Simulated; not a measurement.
# Sc3SnBS2Pt2Li2Au2, PBE: a self-consistent calculation at fixed positions

Program: an electronic-structure code (development build), plane waves with its own PAW datasets. The cell is a stack of two films. It was generated, and needn't be a real material.

## Input

Lengths are in Å, energies in eV and positions fractional. Keys for the starting density, mixing and convergence are left out.

```yaml
crystal:
  lattice:
    - [4.465798, 0.030235, -0.008458]
    - [0.030235, 4.494658, 0.016567]
    - [-0.021951, 0.042995, 11.632381]
  atoms:
    - { symbol: Sc, position: [0.311469, 0.375022, 0.103363] }
    - { symbol: Sc, position: [0.7931, 0.836503, 0.10614] }
    - { symbol: Sc, position: [0.805568, 0.372969, 0.292743] }
    - { symbol: Sn, position: [0.309409, 0.871966, 0.292735] }
    - { symbol: B, position: [0.84127, 0.338694, 0.095321] }
    - { symbol: S, position: [0.300399, 0.549312, 0.653842] }
    - { symbol: S, position: [0.825957, 0.033636, 0.904627] }
    - { symbol: Pt, position: [0.288151, 0.019683, 0.51099] }
    - { symbol: Pt, position: [0.801608, 0.508758, 0.77118] }
    - { symbol: Li, position: [0.793604, 0.54653, 0.515614] }
    - { symbol: Li, position: [0.302693, 0.010978, 0.775083] }
    - { symbol: Au, position: [0.791832, 0.025452, 0.646085] }
    - { symbol: Au, position: [0.303792, 0.530668, 0.901156] }
kpoints:
  mp_grid: { grid: [4, 4, 2], shift: [0.0, 0.0, 0.0] }
magnetization:
  spin_polarized: false
scf:
  occupations: { method: methfessel_paxton, width: 0.012 }
  lower_state_search: "off"
hamiltonian:
  pseudopotentials: { kind: paw }
  xc: pbe
basis:
  ecutwfc: 420
```

## Result

- Free energy: -66146.7603 eV per cell, -5088.2123 eV per atom (its zero depends on the PAW datasets)
- Energy extrapolated to zero smearing: -66146.7602 eV per cell
- Valence electrons: 142
- k-points at the start of the run: 20
- Spin: not polarised

Electrons near each atom are the smooth valence density's integral over a sphere (radii in Å: Sc 1.40, Sn 1.40, B 1.15, S 1.32, Pt 1.40, Li 1.40, Au 1.40). The spheres may overlap, only waves up to 11 Å⁻¹ are summed, and the values aren't ionic charges.

| Atom | Electrons |
|---|---|
| Sc 1 | 9.96 |
| Sc 2 | 9.82 |
| Sc 3 | 9.53 |
| Sn 4 | 12.38 |
| B 5 | 2.90 |
| S 6 | 5.21 |
| S 7 | 5.21 |
| Pt 8 | 16.85 |
| Pt 9 | 17.00 |
| Li 10 | 2.66 |
| Li 11 | 2.93 |
| Au 12 | 17.97 |
| Au 13 | 17.93 |

Long-wave Fourier components of the smooth valence density, as its integral over the cell times exp(-iG·r), in electrons:

| h k l | d, Å | Re | Im |
|---|---|---|---|
| 0 0 1 | 11.632 | 0.47 | 17.1 |
| 0 0 2 | 5.816 | -11.0 | -7.59 |
| 0 1 0 | 4.494 | -0.76 | 1.56 |
| 1 0 0 | 4.465 | -0.20 | -0.28 |
| 0 1 1 | 4.203 | -30.5 | -6.11 |
| 0 1 -1 | 4.182 | -31.6 | 10.9 |
| 1 0 -1 | 4.174 | 12.7 | -4.41 |
| 1 0 1 | 4.163 | -13.4 | 4.61 |
| 0 0 3 | 3.877 | -3.40 | 8.85 |
| 0 1 2 | 3.569 | 8.57 | -22.5 |
| 1 0 -2 | 3.549 | -24.0 | -18.1 |
| 0 1 -2 | 3.543 | 17.3 | 17.4 |
| 1 0 2 | 3.535 | 11.8 | -27.6 |
| 1 1 0 | 3.189 | 4.72 | -2.43 |

This state isn't known to be the ground state.
